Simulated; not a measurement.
# Ir2Rb, a composed functional: a self-consistent calculation at fixed positions

Program: an electronic-structure code (development build), plane waves with its own PAW datasets. The cell is a known structure type with other elements put in, at an estimated volume. It was generated, and needn't be a real material.

## Input

Lengths are in Å, energies in eV and positions fractional. Keys for the starting density, mixing and convergence are left out.

```yaml
crystal:
  lattice:
    - [0.0, 3.201696, 3.201696]
    - [3.201696, 0.0, 3.201696]
    - [3.201696, 3.201696, 0.0]
  atoms:
    - { symbol: Ir, position: [0.25, 0.25, 0.25] }
    - { symbol: Ir, position: [0.75, 0.75, 0.75] }
    - { symbol: Rb, position: [0.0, 0.0, 0.0] }
kpoints:
  mp_grid: { grid: [5, 5, 5], shift: [0.0, 0.0, 0.0] }
magnetization:
  spin_polarized: false
scf:
  occupations: { method: fermi_dirac }
  lower_state_search: "off"
hamiltonian:
  pseudopotentials: { kind: paw }
  xc: { exchange: r2scan, correlation: pbe }
basis:
  ecutwfc: 500
```

## Result

- Free energy: -27162.0080 eV per cell, -9054.0027 eV per atom (its zero depends on the PAW datasets)
- Energy extrapolated to zero smearing: -27161.9147 eV per cell
- Valence electrons: 43
- k-points at the start of the run: 10
- Spin: not polarised

Electrons near each atom are the smooth valence density's integral over a sphere (radii in Å: Ir 1.40, Rb 1.40). The spheres may overlap, only waves up to 11 Å⁻¹ are summed, and the values aren't ionic charges.

| Atom | Electrons |
|---|---|
| Ir 1 | 15.69 |
| Ir 2 | 15.69 |
| Rb 3 | 7.93 |

Long-wave Fourier components of the smooth valence density, as its integral over the cell times exp(-iG·r), in electrons:

| h k l | d, Å | Re | Im |
|---|---|---|---|
| 0 0 1 | 3.697 | 5.14 | 0.00 |
| 0 1 0 | 3.697 | 5.14 | 0.00 |
| 1 0 0 | 3.697 | 5.14 | 0.00 |
| 1 1 1 | 3.697 | 5.14 | 0.00 |
| 0 1 1 | 3.202 | -16.7 | 0.00 |
| 1 0 1 | 3.202 | -16.7 | 0.00 |
| 1 1 0 | 3.202 | -16.7 | 0.00 |
| 0 1 -1 | 2.264 | 16.7 | 0.00 |
| 1 0 -1 | 2.264 | 16.7 | 0.00 |
| 1 1 2 | 2.264 | 16.7 | 0.00 |
| 1 2 1 | 2.264 | 16.7 | 0.00 |
| 1 -1 0 | 2.264 | 16.7 | 0.00 |
| 2 1 1 | 2.264 | 16.7 | 0.00 |
| 0 1 2 | 1.931 | 1.60 | 0.00 |

This state isn't known to be the ground state.
